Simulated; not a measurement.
# C2CuRb, PBE: a self-consistent calculation at fixed positions

Program: an electronic-structure code (development build), plane waves with its own PAW datasets. The cell is a slab in vacuum. It was generated, and needn't be a real material.

## Input

Lengths are in Å, energies in eV and positions fractional. Keys for the starting density, mixing and convergence are left out.

```yaml
crystal:
  lattice:
    - [4.28804, 0.0, 0.0]
    - [0.030178, 4.804751, 0.0]
    - [0.0, 0.0, 12.718326]
  atoms:
    - { symbol: C, position: [0.99063, 0.36437, 0.083753] }
    - { symbol: C, position: [0.005143, 0.61589, 0.081928] }
    - { symbol: Cu, position: [0.007407, 0.990397, 0.083178] }
    - { symbol: Rb, position: [0.508395, 0.440031, 0.249403] }
kpoints:
  mp_grid: { grid: [4, 4, 1], shift: [0.5, 0.5, 0.0] }
magnetization:
  spin_polarized: false
scf:
  occupations: { method: fermi_dirac }
  lower_state_search: "off"
hamiltonian:
  pseudopotentials: { kind: paw }
  xc: pbe
basis:
  ecutwfc: 420
```

## Result

- Free energy: -10392.0174 eV per cell, -2598.0043 eV per atom (its zero depends on the PAW datasets)
- Energy extrapolated to zero smearing: -10392.0150 eV per cell
- Valence electrons: 36
- k-points at the start of the run: 8
- Spin: not polarised

Electrons near each atom are the smooth valence density's integral over a sphere (radii in Å: C 1.06, Cu 1.40, Rb 1.40). The spheres may overlap, only waves up to 11 Å⁻¹ are summed, and the values aren't ionic charges.

| Atom | Electrons |
|---|---|
| C 1 | 4.47 |
| C 2 | 4.46 |
| Cu 3 | 19.11 |
| Rb 4 | 7.46 |

Long-wave Fourier components of the smooth valence density, as its integral over the cell times exp(-iG·r), in electrons:

| h k l | d, Å | Re | Im |
|---|---|---|---|
| 0 0 1 | 12.718 | 23.3 | -21.6 |
| 0 0 2 | 6.359 | 5.31 | -21.8 |
| 0 1 0 | 4.805 | 6.25 | -1.61 |
| 0 1 1 | 4.495 | 8.50 | 0.23 |
| 0 1 -1 | 4.495 | 12.3 | 1.03 |
| 1 0 0 | 4.288 | 16.9 | -0.37 |
| 0 0 3 | 4.239 | -0.13 | -16.7 |
| 1 0 1 | 4.063 | 19.3 | -6.14 |
| 1 0 -1 | 4.063 | 19.3 | 4.98 |
| 0 1 2 | 3.833 | 11.5 | -7.84 |
| 0 1 -2 | 3.833 | 10.3 | 12.6 |
| 1 0 2 | 3.555 | 14.9 | -18.9 |
| 1 0 -2 | 3.555 | 16.0 | 17.7 |
| 1 1 0 | 3.209 | 15.9 | 1.41 |

This state isn't known to be the ground state.
